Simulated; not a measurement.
# AlB2Fe2, a composed functional: a self-consistent calculation at fixed positions

Program: an electronic-structure code (development build), plane waves with its own PAW datasets. The cell matches entry 1530233 of the Crystallography Open Database, at 0.989 times its volume per atom.

## Input

Lengths are in Å, energies in eV and positions fractional. Keys for the starting density, mixing and convergence are left out.

```yaml
crystal:
  lattice:
    - [1.45610845, 5.50262537, 0.0]
    - [1.45610845, -5.50262537, 0.0]
    - [0.0, 0.0, -2.86439398]
  atoms:
    - { symbol: Al, position: [0.0, 0.0, 0.0] }
    - { symbol: B, position: [0.22, 0.78, 0.0] }
    - { symbol: B, position: [0.78, 0.22, 0.0] }
    - { symbol: Fe, position: [0.352, 0.648, 0.5], spin: 4.0 }
    - { symbol: Fe, position: [0.648, 0.352, 0.5], spin: 4.0 }
kpoints:
  mp_grid: { grid: [6, 6, 6], shift: [0, 0, 0] }
magnetization:
  spin_polarized: true
scf:
  occupations: { method: fermi_dirac, width: 0.0613 }
hamiltonian:
  pseudopotentials: { kind: paw }
  xc: { preset: r2scan0, exx: 0.345 }
basis:
  ecutwfc: 500
```

## Result

- Free energy: -9818.4906 eV per cell, -1963.6981 eV per atom (its zero depends on the PAW datasets)
- Energy extrapolated to zero smearing: -9818.4901 eV per cell
- Valence electrons: 41
- k-points at the start of the run: 52
- Spin: collinear
- Total spin moment of the cell: about 4.7 μB

Electrons near each atom are the smooth valence density's integral over a sphere (radii in Å: Al 1.40, B 1.15, Fe 1.40). The spheres may overlap, only waves up to 11 Å⁻¹ are summed, and the values aren't ionic charges. The spin moments are the program's own, from other spheres that don't overlap.

| Atom | Electrons | Spin moment, μB |
|---|---|---|
| Al 1 | 2.48 | -0.11 |
| B 2 | 3.82 | -0.02 |
| B 3 | 3.82 | -0.02 |
| Fe 4 | 16.43 | 2.64 |
| Fe 5 | 16.43 | 2.64 |

Long-wave Fourier components of the smooth valence density, as its integral over the cell times exp(-iG·r), in electrons:

| h k l | d, Å | Re | Im |
|---|---|---|---|
| 1 -1 0 | 5.503 | -10.7 | 0.00 |
| 0 0 1 | 2.864 | -19.2 | 0.00 |
| 0 1 0 | 2.815 | -12.4 | 0.00 |
| 1 0 0 | 2.815 | -12.4 | 0.00 |
| 2 -2 0 | 2.751 | -16.0 | 0.00 |
| 1 -1 1 | 2.541 | 3.96 | 0.00 |
| 1 -1 -1 | 2.541 | 3.96 | 0.00 |
| 1 -2 0 | 2.281 | 16.9 | 0.00 |
| 2 -1 0 | 2.281 | 16.9 | 0.00 |
| 0 1 1 | 2.008 | 10.1 | 0.00 |
| 0 1 -1 | 2.008 | 10.1 | 0.00 |
| 1 0 1 | 2.008 | 10.1 | 0.00 |
| 1 0 -1 | 2.008 | 10.1 | 0.00 |
| 2 -2 1 | 1.984 | 14.5 | 0.00 |

This state isn't known to be the ground state.
